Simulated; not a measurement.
# Pt4In2Sr4, r2SCAN: a self-consistent calculation at fixed positions

Program: an electronic-structure code (development build), plane waves with its own PAW datasets. The cell is a known structure type with other elements put in, at an estimated volume, with no exact symmetry. It was generated, and needn't be a real material.

## Input

Lengths are in Å, energies in eV and positions fractional. Keys for the starting density, mixing and convergence are left out.

```yaml
crystal:
  lattice:
    - [5.11506039, 3.02062105, -0.00233288]
    - [5.08363271, -2.96674745, 0.0273702]
    - [1.85927686, 0.05001653, -8.16516306]
  atoms:
    - { symbol: Pt, position: [0.310033, 0.938532, 0.011844] }
    - { symbol: Pt, position: [0.967213, 0.695191, 0.523891] }
    - { symbol: Pt, position: [0.694876, 0.995773, 0.015297] }
    - { symbol: Pt, position: [0.978431, 0.295447, 0.50973] }
    - { symbol: In, position: [0.106068, 0.9223, 0.744558] }
    - { symbol: In, position: [0.877192, 0.144318, 0.22166] }
    - { symbol: Sr, position: [0.52593, 0.231934, 0.645229] }
    - { symbol: Sr, position: [0.810508, 0.521233, 0.881265] }
    - { symbol: Sr, position: [0.512424, 0.771669, 0.342586] }
    - { symbol: Sr, position: [0.232939, 0.51237, 0.171795] }
kpoints:
  mp_grid: { grid: [4, 4, 3], shift: [0.0, 0.5, 0.5] }
magnetization:
  spin_polarized: false
scf:
  occupations: { method: fermi_dirac }
  lower_state_search: "off"
hamiltonian:
  pseudopotentials: { kind: paw }
  xc: r2scan
basis:
  ecutwfc: 500
```

## Result

- Free energy: -75598.4106 eV per cell, -7559.8411 eV per atom (its zero depends on the PAW datasets)
- Energy extrapolated to zero smearing: -75598.3368 eV per cell
- Valence electrons: 138
- k-points at the start of the run: 24
- Spin: not polarised

Electrons near each atom are the smooth valence density's integral over a sphere (radii in Å: Pt 1.40, In 1.40, Sr 1.40). The spheres may overlap, only waves up to 11 Å⁻¹ are summed, and the values aren't ionic charges.

| Atom | Electrons |
|---|---|
| Pt 1 | 17.17 |
| Pt 2 | 17.13 |
| Pt 3 | 17.12 |
| Pt 4 | 17.22 |
| In 5 | 11.59 |
| In 6 | 11.60 |
| Sr 7 | 8.08 |
| Sr 8 | 8.13 |
| Sr 9 | 8.10 |
| Sr 10 | 8.12 |

Long-wave Fourier components of the smooth valence density, as its integral over the cell times exp(-iG·r), in electrons:

| h k l | d, Å | Re | Im |
|---|---|---|---|
| 0 0 1 | 8.169 | 2.20 | -1.33 |
| 1 0 0 | 5.148 | 24.0 | 7.51 |
| 0 1 0 | 5.112 | 23.0 | 4.05 |
| 1 1 0 | 4.975 | 0.38 | -5.29 |
| 1 1 1 | 4.736 | 2.80 | -2.14 |
| 1 0 1 | 4.617 | -25.4 | 3.29 |
| 0 1 1 | 4.552 | 25.7 | 6.64 |
| 0 1 -1 | 4.143 | 29.8 | 5.14 |
| 1 0 -1 | 4.134 | -28.8 | -8.48 |
| 0 0 2 | 4.085 | 28.2 | -13.7 |
| 1 1 -1 | 3.887 | 4.86 | 0.56 |
| 1 1 2 | 3.564 | -7.44 | -7.58 |
| 1 0 2 | 3.409 | 0.06 | 2.34 |
| 0 1 2 | 3.367 | -4.03 | 0.19 |

This state isn't known to be the ground state.
